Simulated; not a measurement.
# GdAs, r2SCAN: a self-consistent calculation at fixed positions

Program: an electronic-structure code (development build), plane waves with its own PAW datasets. The cell is strained, with displaced atoms. It was generated, and needn't be a real material.

## Input

Lengths are in Å, energies in eV and positions fractional. Keys for the starting density, mixing and convergence are left out.

```yaml
crystal:
  lattice:
    - [-0.065371, 3.031756, 3.029836]
    - [2.946534, 0.012971, 2.951494]
    - [2.971735, 2.978616, -0.01223]
  atoms:
    - { symbol: Gd, position: [0.959809, 0.031389, 0.969591] }
    - { symbol: As, position: [0.499363, 0.491464, 0.500886] }
kpoints:
  mp_grid: { grid: [5, 5, 5], shift: [0.5, 0.0, 0.0] }
magnetization:
  spin_polarized: false
scf:
  occupations: { method: fermi_dirac, width: 0.0486 }
  lower_state_search: standard
hamiltonian:
  pseudopotentials: { kind: paw }
  xc: r2scan
basis:
  ecutwfc: 500
```

## Result

- Free energy: -14205.8146 eV per cell, -7102.9073 eV per atom (its zero depends on the PAW datasets)
- Energy extrapolated to zero smearing: -14205.7952 eV per cell
- Valence electrons: 33
- k-points at the start of the run: 63
- Spin: not polarised

Electrons near each atom are the smooth valence density's integral over a sphere (radii in Å: Gd 1.40, As 1.40). The spheres may overlap, only waves up to 11 Å⁻¹ are summed, and the values aren't ionic charges.

| Atom | Electrons |
|---|---|
| Gd 1 | 15.77 |
| As 2 | 14.21 |

Long-wave Fourier components of the smooth valence density, as the integral over the cell of the density times exp(-iG·r), in electrons:

| h k l | d, Å | Re | Im |
|---|---|---|---|
| 1 0 0 | 3.535 | 0.31 | 2.94 |
| 0 0 1 | 3.453 | 0.41 | 2.29 |
| 1 1 1 | 3.434 | 0.27 | 2.28 |
| 0 1 0 | 3.414 | 0.39 | -2.88 |
| 1 0 1 | 2.998 | 19.6 | 4.46 |
| 1 1 0 | 2.995 | 20.6 | 1.16 |
| 0 1 1 | 2.991 | 20.6 | 0.43 |
| 1 0 -1 | 2.149 | 14.9 | 0.53 |
| 2 1 1 | 2.142 | 14.0 | 3.93 |
| 1 -1 0 | 2.131 | 14.1 | 2.78 |
| 1 1 2 | 2.104 | 13.9 | 3.36 |
| 0 1 -1 | 2.096 | 14.0 | -2.24 |
| 1 2 1 | 2.085 | 14.4 | 1.13 |
| 2 1 0 | 1.834 | -0.93 | 1.36 |

This state isn't known to be the ground state. Spin polarisation was switched off, and a magnetic state may lie much lower.
